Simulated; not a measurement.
# PFe2Se6Sb, a composed functional: a self-consistent calculation at fixed positions

Program: an electronic-structure code (development build), plane waves with its own PAW datasets. The cell is a crystal's, with a point defect. It was generated, and needn't be a real material.

## Input

Lengths are in Å, energies in eV and positions fractional. Keys for the starting density, mixing and convergence are left out.

```yaml
crystal:
  lattice:
    - [6.429503, -5.0e-06, 3.3e-05]
    - [-3.214756, 5.568135, 2.0e-06]
    - [-3.214718, 1.856069, 6.773357]
  atoms:
    - { symbol: P, position: [0.585179, 0.46048, 0.674919] }
    - { symbol: Fe, position: [0.845919, 0.168128, 0.505898] }
    - { symbol: Fe, position: [0.197409, 0.844357, 0.494965] }
    - { symbol: Se, position: [0.578782, 0.074723, 0.753823] }
    - { symbol: Se, position: [0.9478, 0.776547, 0.744678] }
    - { symbol: Se, position: [0.209009, 0.431872, 0.734711] }
    - { symbol: Sb, position: [0.461618, 0.566675, 0.337935] }
    - { symbol: Se, position: [0.40942, 0.904967, 0.238326] }
    - { symbol: Se, position: [0.080362, 0.264844, 0.235211] }
    - { symbol: Se, position: [0.740035, 0.589619, 0.248998] }
kpoints:
  mp_grid: { grid: [4, 4, 3], shift: [0.0, 0.0, 0.5] }
magnetization:
  spin_polarized: false
scf:
  occupations: { method: fermi_dirac }
  lower_state_search: "off"
hamiltonian:
  pseudopotentials: { kind: paw }
  xc: { exchange: rpw86, correlation: vwn5 }
total_charge: 1
basis:
  ecutwfc: 420
```

## Result

- Free energy: -49695.9383 eV per cell, -4969.5938 eV per atom (its zero depends on the PAW datasets)
- Energy extrapolated to zero smearing: -49695.7948 eV per cell
- Valence electrons: 147
- k-points at the start of the run: 26
- Spin: not polarised

Electrons near each atom are the smooth valence density's integral over a sphere (radii in Å: P 1.39, Fe 1.40, Se 1.40, Sb 1.40). The spheres may overlap, only waves up to 11 Å⁻¹ are summed, and the values aren't ionic charges.

| Atom | Electrons |
|---|---|
| P 1 | 4.85 |
| Fe 2 | 15.13 |
| Fe 3 | 15.18 |
| Se 4 | 14.94 |
| Se 5 | 14.96 |
| Se 6 | 14.83 |
| Sb 7 | 14.16 |
| Se 8 | 15.33 |
| Se 9 | 15.09 |
| Se 10 | 15.40 |

Long-wave Fourier components of the smooth valence density, as its integral over the cell times exp(-iG·r), in electrons:

| h k l | d, Å | Re | Im |
|---|---|---|---|
| 0 0 1 | 6.773 | -37.2 | -7.64 |
| 1 0 0 | 5.370 | 1.84 | -5.57 |
| 0 1 0 | 5.370 | 0.83 | 6.56 |
| 1 -1 -1 | 5.370 | -0.43 | 6.72 |
| 0 1 1 | 4.883 | -0.01 | 7.66 |
| 1 -1 0 | 4.883 | -7.75 | 9.91 |
| 1 0 -1 | 4.883 | -3.06 | -9.51 |
| 1 0 1 | 3.753 | -7.92 | 13.6 |
| 0 1 -1 | 3.753 | -10.0 | -11.2 |
| 1 -1 -2 | 3.753 | -11.3 | -8.64 |
| 0 0 2 | 3.387 | -50.6 | 0.21 |
| 0 1 2 | 3.283 | 10.8 | -9.48 |
| 1 -1 1 | 3.283 | 12.4 | -12.4 |
| 1 0 -2 | 3.283 | 12.2 | 10.1 |

This state isn't known to be the ground state.
